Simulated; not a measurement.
# Cr, r2SCAN: a self-consistent calculation at fixed positions

Program: an electronic-structure code (development build), plane waves with its own PAW datasets. The system is an isolated atom, molecule or cluster in a periodic box.

## Input

Lengths are in Å, energies in eV and positions fractional. Keys for the starting density, mixing and convergence are left out.

```yaml
crystal:
  lattice:
    - [10.261797, 0.0, 0.0]
    - [0.0, 11.442137, 0.0]
    - [0.0, 0.0, 8.935145]
  atoms:
    - { symbol: Cr, position: [0.091831, 0.881863, 0.164933] }
kpoints:
  mp_grid: { grid: [1, 1, 1], shift: [0.0, 0.0, 0.0] }
magnetization:
  spin_polarized: false
scf:
  occupations: { method: fermi_dirac }
  lower_state_search: "off"
hamiltonian:
  pseudopotentials: { kind: paw }
  xc: r2scan
basis:
  ecutwfc: 500
```

## Result

- Free energy: -3373.0551 eV per cell, -3373.0551 eV per atom (its zero depends on the PAW datasets)
- Energy extrapolated to zero smearing: -3372.6612 eV per cell
- Valence electrons: 14
- k-points at the start of the run: 1
- Spin: not polarised

Electrons near each atom are the smooth valence density's integral over a sphere (radii in Å: Cr 1.40). The spheres may overlap, only waves up to 11 Å⁻¹ are summed, and the values aren't ionic charges.

| Atom | Electrons |
|---|---|
| Cr 1 | 12.53 |

Long-wave Fourier components of the smooth valence density, as its integral over the cell times exp(-iG·r), in electrons:

| h k l | d, Å | Re | Im |
|---|---|---|---|
| 0 1 0 | 11.442 | 9.92 | 9.10 |
| 1 0 0 | 10.262 | 11.2 | -7.27 |
| 0 0 1 | 8.935 | 6.69 | -11.3 |
| 1 1 0 | 7.639 | 12.7 | 2.12 |
| 1 -1 0 | 7.639 | 3.20 | -12.5 |
| 0 1 1 | 7.042 | 12.1 | -3.68 |
| 0 1 -1 | 7.042 | -2.62 | 12.4 |
| 1 0 1 | 6.739 | -0.54 | -12.6 |
| 1 0 -1 | 6.739 | 11.3 | 5.58 |
| 1 1 1 | 5.806 | 7.84 | -9.32 |
| 1 1 -1 | 5.806 | 4.40 | 11.4 |
| 1 -1 1 | 5.806 | -8.61 | -8.62 |
| 1 -1 -1 | 5.806 | 11.7 | -3.40 |
| 0 2 0 | 5.721 | 1.05 | 12.1 |

A later search on this cell and these settings reached a state 680 meV per atom lower, so the state above isn't the ground state.
